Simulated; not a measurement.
# OPr, PBE with spin-orbit coupling: a self-consistent calculation at fixed positions

Program: an electronic-structure code (development build), plane waves with its own PAW datasets. The cell is a known structure type with other elements put in, then strained and with its atoms displaced. It was generated, and needn't be a real material.

## Input

Lengths are in Å, energies in eV and positions fractional. Keys for the starting density, mixing and convergence are left out.

```yaml
crystal:
  lattice:
    - [-0.049001, 2.571059, 2.499723]
    - [2.570857, -0.009557, 2.460279]
    - [2.579704, 2.540461, -0.018404]
  atoms:
    - { symbol: O, position: [0.589973, 0.557864, 0.373644] }
    - { symbol: Pr, position: [0.008104, 0.013595, 0.949511], spin: 2, spin_axis: [0.7125, 0.70166, -0.00508] }
kpoints:
  mp_grid: { grid: [6, 6, 6], shift: [0.5, 0.0, 0.5] }
magnetization:
  noncollinear: true
  spin_orbit: true
scf:
  occupations: { method: gaussian, width: 0.0793 }
hamiltonian:
  pseudopotentials: { kind: paw_fr }
  xc: pbe
basis:
  ecutwfc: 420
```

## Result

- Free energy: -7511.4352 eV per cell, -3755.7176 eV per atom (its zero depends on the PAW datasets)
- Energy extrapolated to zero smearing: -7511.4293 eV per cell
- Valence electrons: 19
- k-points at the start of the run: 216
- Spin: spinor wavefunctions
- Total spin moment of the cell: about (1.8, 1.1, -1.2) μB

Electrons near each atom are the smooth valence density's integral over a sphere (radii in Å: O 0.95, Pr 1.40). The spheres may overlap, only waves up to 11 Å⁻¹ are summed, and the values aren't ionic charges. The spin moments are the program's own, under a smooth weight round each atom that overlaps its neighbours', so an atom can show some of a neighbour's spin and they needn't add up to the total.

| Atom | Electrons | Spin moment (x, y, z), μB |
|---|---|---|
| O 1 | 5.66 | 0.05, 0.03, -0.03 |
| Pr 2 | 10.65 | 1.46, 0.89, -0.96 |

Long-wave Fourier components of the smooth valence density, as its integral over the cell times exp(-iG·r), in electrons:

| h k l | d, Å | Re | Im |
|---|---|---|---|
| 1 0 0 | 2.988 | 1.88 | 2.11 |
| 0 0 1 | 2.942 | 2.14 | -1.44 |
| 0 1 0 | 2.927 | 1.34 | 1.10 |
| 1 1 1 | 2.914 | 0.99 | 1.58 |
| 0 1 1 | 2.599 | 8.10 | 2.74 |
| 1 0 1 | 2.560 | 8.16 | 2.07 |
| 1 1 0 | 2.489 | 6.45 | -3.69 |
| 1 -1 0 | 1.838 | 4.43 | -0.47 |
| 1 0 -1 | 1.818 | 2.16 | -3.20 |
| 1 1 2 | 1.810 | 3.55 | 2.41 |
| 2 1 1 | 1.792 | 3.57 | -1.44 |
| 1 2 1 | 1.778 | 3.78 | -1.06 |
| 0 1 -1 | 1.777 | 2.45 | -2.93 |
| 1 -1 -1 | 1.577 | -0.25 | 1.42 |

This state isn't known to be the ground state. An open f shell has many self-consistent states, and a run often ends in a higher one.
